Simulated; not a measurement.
# K4Cu4O4, PBE +U: a self-consistent calculation at fixed positions

Program: an electronic-structure code (development build), plane waves with its own PAW datasets. The cell matches entry 1537408 of the Crystallography Open Database, at 1.030 times its volume per atom.

## Input

Lengths are in Å, energies in eV and positions fractional. Keys for the starting density, mixing and convergence are left out.

```yaml
crystal:
  lattice:
    - [-4.70557992, 4.70557992, 2.7567024]
    - [4.70557992, -4.70557992, 2.7567024]
    - [4.70557992, 4.70557992, -2.7567024]
  atoms:
    - { symbol: K, position: [0.25, 0.434, 0.184] }
    - { symbol: K, position: [0.566, 0.75, 0.816] }
    - { symbol: K, position: [0.25, 0.066, 0.816] }
    - { symbol: K, position: [0.934, 0.75, 0.184] }
    - { symbol: Cu, position: [0.897, 0.1, 0.497] }
    - { symbol: Cu, position: [0.9, 0.397, 0.797] }
    - { symbol: Cu, position: [0.603, 0.4, 0.503] }
    - { symbol: Cu, position: [0.6, 0.103, 0.203] }
    - { symbol: O, position: [0.75, 0.93, 0.18] }
    - { symbol: O, position: [0.07, 0.25, 0.82] }
    - { symbol: O, position: [0.75, 0.57, 0.82] }
    - { symbol: O, position: [0.43, 0.25, 0.18] }
kpoints:
  mp_grid: { grid: [4, 4, 3], shift: [0.0, 0.0, 0.0] }
magnetization:
  spin_polarized: false
scf:
  occupations: { method: cold, width: 0.0636 }
hamiltonian:
  pseudopotentials: { kind: paw }
  xc: pbe
  hubbard:
    projectors: all-electron-ortho-atomic
    sites: [{ species: Cu, l: d, u_eff: 1.6 }]
basis:
  ecutwfc: 420
```

## Result

- Free energy: -34918.8033 eV per cell, -2909.9003 eV per atom (its zero depends on the PAW datasets)
- Energy extrapolated to zero smearing: -34918.8033 eV per cell
- Valence electrons: 136
- k-points at the start of the run: 26
- Spin: not polarised

Electrons near each atom are the smooth valence density's integral over a sphere (radii in Å: K 1.40, Cu 1.40, O 0.95). The spheres may overlap, only waves up to 11 Å⁻¹ are summed, and the values aren't ionic charges.

| Atom | Electrons |
|---|---|
| K 1 | 7.93 |
| K 2 | 7.93 |
| K 3 | 7.93 |
| K 4 | 7.93 |
| Cu 5 | 18.23 |
| Cu 6 | 18.23 |
| Cu 7 | 18.23 |
| Cu 8 | 18.23 |
| O 9 | 5.52 |
| O 10 | 5.52 |
| O 11 | 5.52 |
| O 12 | 5.52 |

Eigenvalues of the Hubbard occupation matrices (for one spin):

- Cu 5 3d: 0.90 1.00 1.00 1.00 1.00
- Cu 6 3d: 0.90 1.00 1.00 1.00 1.00
- Cu 7 3d: 0.90 1.00 1.00 1.00 1.00
- Cu 8 3d: 0.90 1.00 1.00 1.00 1.00

Long-wave Fourier components of the smooth valence density, as the integral over the cell of the density times exp(-iG·r), in electrons:

| h k l | d, Å | Re | Im |
|---|---|---|---|
| 0 0 1 | 6.655 | -2.78 | 0.00 |
| 1 -1 0 | 6.655 | -2.78 | 0.00 |
| 0 1 0 | 4.757 | 0.00 | -38.4 |
| 0 1 -1 | 4.757 | 0.00 | 38.4 |
| 1 0 0 | 4.757 | 0.00 | 38.4 |
| 1 0 -1 | 4.757 | 0.00 | -38.4 |
| 1 -1 1 | 4.706 | -11.1 | 0.00 |
| 1 -1 -1 | 4.706 | -11.1 | 0.00 |
| 0 1 1 | 3.345 | 0.00 | -9.32 |
| 0 1 -2 | 3.345 | 0.00 | 8.13 |
| 1 0 1 | 3.345 | 0.00 | 8.13 |
| 1 0 -2 | 3.345 | 0.00 | -9.32 |
| 1 -2 0 | 3.345 | 0.00 | 8.13 |
| 1 -2 1 | 3.345 | 0.00 | -9.32 |

This state isn't known to be the ground state.
